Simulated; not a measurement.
# In4Na4, r2SCAN: a self-consistent calculation at fixed positions

Program: an electronic-structure code (development build), plane waves with its own PAW datasets. The cell is a slab in vacuum. It was generated, and needn't be a real material.

## Input

Lengths are in Å, energies in eV and positions fractional. Keys for the starting density, mixing and convergence are left out.

```yaml
crystal:
  lattice:
    - [7.476907, 0.0, 0.0]
    - [-0.015509, -5.315074, 0.0]
    - [0.0, 0.0, 19.93181059]
  atoms:
    - { symbol: In, position: [0.748053, 0.257748, 0.4368876] }
    - { symbol: In, position: [0.25197, 0.760341, 0.56175945] }
    - { symbol: In, position: [0.968674, 0.754577, 0.43241523] }
    - { symbol: In, position: [0.529137, 0.267877, 0.57354602] }
    - { symbol: Na, position: [0.236047, 0.262422, 0.438097] }
    - { symbol: Na, position: [0.763631, 0.817312, 0.5554444] }
    - { symbol: Na, position: [0.468069, 0.788076, 0.42645398] }
    - { symbol: Na, position: [0.947631, 0.266984, 0.56339315] }
kpoints:
  mp_grid: { grid: [3, 4, 1], shift: [0.0, 0.5, 0.0] }
magnetization:
  spin_polarized: false
scf:
  occupations: { method: fermi_dirac }
  lower_state_search: "off"
hamiltonian:
  pseudopotentials: { kind: paw }
  xc: r2scan
efield:
  axis: 3
  dipole_correction: true
basis:
  ecutwfc: 500
```

## Result

- Free energy: -28400.8581 eV per cell, -3550.1073 eV per atom (its zero depends on the PAW datasets)
- Energy extrapolated to zero smearing: -28400.8072 eV per cell
- Valence electrons: 88
- k-points at the start of the run: 6
- Spin: not polarised

Electrons near each atom are the smooth valence density's integral over a sphere (radii in Å: In 1.40, Na 1.40). The spheres may overlap, only waves up to 11 Å⁻¹ are summed, and the values aren't ionic charges.

| Atom | Electrons |
|---|---|
| In 1 | 11.39 |
| In 2 | 11.31 |
| In 3 | 11.37 |
| In 4 | 11.35 |
| Na 5 | 8.22 |
| Na 6 | 8.31 |
| Na 7 | 8.22 |
| Na 8 | 8.28 |

Long-wave Fourier components of the smooth valence density, as its integral over the cell times exp(-iG·r), in electrons:

| h k l | d, Å | Re | Im |
|---|---|---|---|
| 0 0 1 | 19.932 | -79.6 | -0.51 |
| 0 0 2 | 9.966 | 56.9 | 0.80 |
| 1 0 0 | 7.477 | 0.86 | 5.48 |
| 1 0 1 | 7.000 | 0.09 | -8.32 |
| 1 0 -1 | 7.000 | -2.47 | -1.72 |
| 0 0 3 | 6.644 | -26.3 | -0.72 |
| 1 0 2 | 5.981 | 0.07 | 9.17 |
| 1 0 -2 | 5.981 | 3.94 | -1.58 |
| 0 1 0 | 5.315 | 2.93 | -0.81 |
| 0 1 1 | 5.136 | -0.76 | 0.62 |
| 0 1 -1 | 5.136 | -4.70 | 0.65 |
| 0 0 4 | 4.983 | -4.66 | 0.20 |
| 1 0 3 | 4.966 | -1.19 | -7.77 |
| 1 0 -3 | 4.966 | -4.56 | 3.45 |

This state isn't known to be the ground state.
